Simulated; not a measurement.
# Ag3Cd5Au2Sb, r2SCAN: a self-consistent calculation at fixed positions

Program: an electronic-structure code (development build), plane waves with its own PAW datasets. The cell is a stack of two films. It was generated, and needn't be a real material.

## Input

Lengths are in Å, energies in eV and positions fractional. Keys for the starting density, mixing and convergence are left out.

```yaml
crystal:
  lattice:
    - [4.488216, -0.046396, -0.031828]
    - [2.284288, -4.013631, -0.000715]
    - [-0.08373, -0.04617, 11.58296]
  atoms:
    - { symbol: Ag, position: [0.936498, 0.189434, 0.062058] }
    - { symbol: Ag, position: [0.144639, 0.552446, 0.379982] }
    - { symbol: Cd, position: [0.229971, 0.524464, 0.129893] }
    - { symbol: Cd, position: [0.542309, 0.882827, 0.451439] }
    - { symbol: Cd, position: [0.875173, 0.222612, 0.282876] }
    - { symbol: Cd, position: [0.171127, 0.540577, 0.613248] }
    - { symbol: Au, position: [0.487761, 0.891661, 0.23018] }
    - { symbol: Au, position: [0.844182, 0.230869, 0.548547] }
    - { symbol: Sb, position: [0.28648, 0.963639, 0.801223] }
    - { symbol: Cd, position: [0.860778, 0.616834, 0.929273] }
    - { symbol: Ag, position: [0.606074, 0.262572, 0.824264] }
kpoints:
  mp_grid: { grid: [5, 5, 2], shift: [0.0, 0.0, 0.5] }
magnetization:
  spin_polarized: false
scf:
  occupations: { method: gaussian, width: 0.1041 }
  lower_state_search: "off"
hamiltonian:
  pseudopotentials: { kind: paw }
  xc: r2scan
basis:
  ecutwfc: 500
```

## Result

- Free energy: -96976.5285 eV per cell, -8816.0480 eV per atom (its zero depends on the PAW datasets)
- Energy extrapolated to zero smearing: -96976.5210 eV per cell
- Valence electrons: 210
- k-points at the start of the run: 25
- Spin: not polarised

Electrons near each atom are the smooth valence density's integral over a sphere (radii in Å: Ag 1.40, Cd 1.40, Au 1.40, Sb 1.40). The spheres may overlap, only waves up to 11 Å⁻¹ are summed, and the values aren't ionic charges.

| Atom | Electrons |
|---|---|
| Ag 1 | 18.35 |
| Ag 2 | 18.28 |
| Cd 3 | 18.95 |
| Cd 4 | 18.99 |
| Cd 5 | 19.08 |
| Cd 6 | 18.86 |
| Au 7 | 18.12 |
| Au 8 | 17.96 |
| Sb 9 | 13.31 |
| Cd 10 | 19.02 |
| Ag 11 | 18.34 |

Long-wave Fourier components of the smooth valence density, as its integral over the cell times exp(-iG·r), in electrons:

| h k l | d, Å | Re | Im |
|---|---|---|---|
| 0 0 1 | 11.582 | -5.14 | -20.2 |
| 0 0 2 | 5.791 | 1.40 | 8.28 |
| 0 1 0 | 3.990 | -14.4 | -14.7 |
| 1 1 0 | 3.946 | -1.98 | -0.17 |
| 1 0 0 | 3.877 | 17.7 | 1.37 |
| 0 0 3 | 3.861 | -22.2 | 9.46 |
| 0 1 1 | 3.781 | 1.34 | -9.87 |
| 0 1 -1 | 3.763 | -8.00 | -2.51 |
| 1 1 -1 | 3.745 | 14.1 | -12.0 |
| 1 1 1 | 3.725 | -5.93 | -2.97 |
| 1 0 -1 | 3.695 | 11.4 | 13.7 |
| 1 0 1 | 3.659 | 3.31 | 1.33 |
| 0 1 2 | 3.298 | -24.3 | 18.6 |
| 1 1 -2 | 3.274 | -20.7 | 20.1 |

This state isn't known to be the ground state.
